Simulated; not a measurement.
# Pd4Cd4Eu4, a composed functional: a self-consistent calculation at fixed positions

Program: an electronic-structure code (development build), plane waves with its own PAW datasets. The cell is a crystal's, with a point defect. It was generated, and needn't be a real material.

## Input

Lengths are in Å, energies in eV and positions fractional. Keys for the starting density, mixing and convergence are left out.

```yaml
crystal:
  lattice:
    - [7.468179, -0.001631, -0.002395]
    - [-0.000962, 4.418584, -0.003373]
    - [-0.002773, -0.006623, 8.669871]
  atoms:
    - { symbol: Pd, position: [0.149806, 0.252498, 0.064728] }
    - { symbol: Cd, position: [0.368141, 0.737498, 0.568532] }
    - { symbol: Cd, position: [0.630983, 0.256413, 0.427719] }
    - { symbol: Cd, position: [0.859723, 0.752689, 0.950425] }
    - { symbol: Pd, position: [0.256314, 0.256758, 0.370044] }
    - { symbol: Pd, position: [0.241637, 0.776774, 0.873275] }
    - { symbol: Pd, position: [0.764273, 0.222381, 0.12262] }
    - { symbol: Cd, position: [0.739533, 0.777166, 0.618727] }
    - { symbol: Eu, position: [0.02095, 0.253935, 0.681202] }
    - { symbol: Eu, position: [0.475504, 0.755335, 0.177324] }
    - { symbol: Eu, position: [0.532434, 0.267608, 0.817688] }
    - { symbol: Eu, position: [0.970931, 0.743369, 0.32311] }
kpoints:
  mp_grid: { grid: [3, 4, 2], shift: [0.0, 0.5, 0.5] }
magnetization:
  spin_polarized: false
scf:
  occupations: { method: methfessel_paxton, width: 0.228 }
hamiltonian:
  pseudopotentials: { kind: paw }
  xc: { exchange: r2scan, correlation: pbesol }
basis:
  ecutwfc: 500
```

## Result

- Free energy: -96225.5469 eV per cell, -8018.7956 eV per atom (its zero depends on the PAW datasets)
- Energy extrapolated to zero smearing: -96225.5303 eV per cell
- Valence electrons: 220
- k-points at the start of the run: 12
- Spin: not polarised

Electrons near each atom are the smooth valence density's integral over a sphere (radii in Å: Pd 1.40, Cd 1.40, Eu 1.40). The spheres may overlap, only waves up to 11 Å⁻¹ are summed, and the values aren't ionic charges.

| Atom | Electrons |
|---|---|
| Pd 1 | 17.19 |
| Cd 2 | 18.83 |
| Cd 3 | 18.85 |
| Cd 4 | 18.81 |
| Pd 5 | 17.30 |
| Pd 6 | 17.28 |
| Pd 7 | 17.33 |
| Cd 8 | 18.99 |
| Eu 9 | 14.65 |
| Eu 10 | 14.63 |
| Eu 11 | 14.67 |
| Eu 12 | 14.64 |

Long-wave Fourier components of the smooth valence density, as the integral over the cell of the density times exp(-iG·r), in electrons:

| h k l | d, Å | Re | Im |
|---|---|---|---|
| 0 0 1 | 8.670 | -2.13 | -0.21 |
| 1 0 0 | 7.468 | -2.92 | 4.02 |
| 1 0 -1 | 5.660 | 20.1 | -0.12 |
| 1 0 1 | 5.657 | 20.3 | -1.11 |
| 0 1 0 | 4.419 | 3.48 | 3.31 |
| 0 0 2 | 4.335 | 13.0 | -2.52 |
| 0 1 -1 | 3.939 | 25.1 | -0.84 |
| 0 1 1 | 3.934 | -18.0 | 0.77 |
| 1 -1 0 | 3.804 | 3.33 | 3.06 |
| 1 1 0 | 3.802 | -0.20 | 4.40 |
| 1 0 -2 | 3.750 | -17.3 | 3.34 |
| 1 0 2 | 3.748 | 18.2 | 3.93 |
| 2 0 0 | 3.734 | -22.5 | 2.19 |
| 1 -1 1 | 3.484 | -1.88 | -3.31 |

This state isn't known to be the ground state. Spin polarisation was switched off, and a magnetic state may lie much lower.
